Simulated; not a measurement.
# Ca8Ga8Pt8, a composed functional: a self-consistent calculation at fixed positions

Program: an electronic-structure code (development build), plane waves with its own PAW datasets. The cell is disordered. It was generated, and needn't be a real material.

## Input

Lengths are in Å, energies in eV and positions fractional. Keys for the starting density, mixing and convergence are left out.

```yaml
crystal:
  lattice:
    - [7.200596, -0.044581, 0.372271]
    - [0.738828, 8.323813, 0.379009]
    - [1.380718, -0.07658, 8.548129]
  atoms:
    - { symbol: Ca, position: [0.133358, 0.752563, 0.804681] }
    - { symbol: Ca, position: [0.500629, 0.427905, 0.45115] }
    - { symbol: Ca, position: [0.777452, 0.010761, 0.901799] }
    - { symbol: Ca, position: [0.86172, 0.177189, 0.190739] }
    - { symbol: Ca, position: [0.348116, 0.937262, 0.013127] }
    - { symbol: Ca, position: [0.099194, 0.748059, 0.295178] }
    - { symbol: Ca, position: [0.096588, 0.316815, 0.415803] }
    - { symbol: Ca, position: [0.821551, 0.0399, 0.537142] }
    - { symbol: Ga, position: [0.910498, 0.381652, 0.917177] }
    - { symbol: Ga, position: [0.141977, 0.119479, 0.774056] }
    - { symbol: Ga, position: [0.940623, 0.541993, 0.652338] }
    - { symbol: Ga, position: [0.55104, 0.736047, 0.206708] }
    - { symbol: Ga, position: [0.679782, 0.715292, 0.454533] }
    - { symbol: Ga, position: [0.5122, 0.867394, 0.693897] }
    - { symbol: Ga, position: [0.234564, 0.426862, 0.738002] }
    - { symbol: Ga, position: [0.496545, 0.582197, 0.787742] }
    - { symbol: Pt, position: [0.214246, 0.949176, 0.518595] }
    - { symbol: Pt, position: [0.701617, 0.318758, 0.725578] }
    - { symbol: Pt, position: [0.552479, 0.989621, 0.352222] }
    - { symbol: Pt, position: [0.748504, 0.666452, 0.933176] }
    - { symbol: Pt, position: [0.459984, 0.242334, 0.188329] }
    - { symbol: Pt, position: [0.374632, 0.537443, 0.086955] }
    - { symbol: Pt, position: [0.843501, 0.519971, 0.234524] }
    - { symbol: Pt, position: [0.217061, 0.274769, 0.002131] }
kpoints:
  mp_grid: { grid: [3, 2, 2], shift: [0.5, 0.5, 0.5] }
magnetization:
  spin_polarized: false
scf:
  occupations: { method: fermi_dirac }
  lower_state_search: "off"
hamiltonian:
  pseudopotentials: { kind: paw }
  xc:
    exchange: { pbe: { weight: 1.0, kappa: 0.814, mu: 0.2508 } }
    correlation: pbe
basis:
  ecutwfc: 420
```

## Result

- Free energy: -145559.4533 eV per cell, -6064.9772 eV per atom (its zero depends on the PAW datasets)
- Energy extrapolated to zero smearing: -145559.2480 eV per cell
- Valence electrons: 328
- k-points at the start of the run: 6
- Spin: not polarised

Electrons near each atom are the smooth valence density's integral over a sphere (radii in Å: Ca 1.40, Ga 1.40, Pt 1.40). The spheres may overlap, only waves up to 11 Å⁻¹ are summed, and the values aren't ionic charges.

| Atom | Electrons |
|---|---|
| Ca 1 | 8.66 |
| Ca 2 | 8.57 |
| Ca 3 | 8.57 |
| Ca 4 | 8.65 |
| Ca 5 | 8.57 |
| Ca 6 | 8.53 |
| Ca 7 | 8.50 |
| Ca 8 | 8.68 |
| Ga 9 | 12.30 |
| Ga 10 | 12.07 |
| Ga 11 | 12.15 |
| Ga 12 | 12.30 |
| Ga 13 | 12.22 |
| Ga 14 | 12.16 |
| Ga 15 | 12.34 |
| Ga 16 | 12.32 |
| Pt 17 | 16.97 |
| Pt 18 | 16.98 |
| Pt 19 | 17.08 |
| Pt 20 | 17.04 |
| Pt 21 | 17.04 |
| Pt 22 | 16.96 |
| Pt 23 | 16.94 |
| Pt 24 | 17.09 |

Long-wave Fourier components of the smooth valence density, as the integral over the cell of the density times exp(-iG·r), in electrons:

| h k l | d, Å | Re | Im |
|---|---|---|---|
| 0 0 1 | 8.461 | 14.8 | 10.1 |
| 0 1 0 | 8.331 | -28.3 | -2.93 |
| 1 0 0 | 7.029 | -25.1 | 7.54 |
| 1 0 1 | 6.058 | 3.68 | 16.1 |
| 0 1 1 | 6.037 | -28.9 | -22.5 |
| 0 1 -1 | 5.840 | -33.4 | -8.27 |
| 1 1 0 | 5.585 | -28.8 | -38.7 |
| 1 -1 0 | 5.182 | 8.68 | 5.92 |
| 1 1 1 | 5.121 | 10.5 | 17.2 |
| 1 0 -1 | 4.928 | -7.35 | -33.6 |
| 1 -1 1 | 4.705 | 12.5 | 15.5 |
| 1 1 -1 | 4.306 | -19.4 | -15.4 |
| 0 0 2 | 4.231 | -26.0 | 6.12 |
| 1 -1 -1 | 4.180 | 24.7 | 9.36 |

This state isn't known to be the ground state.
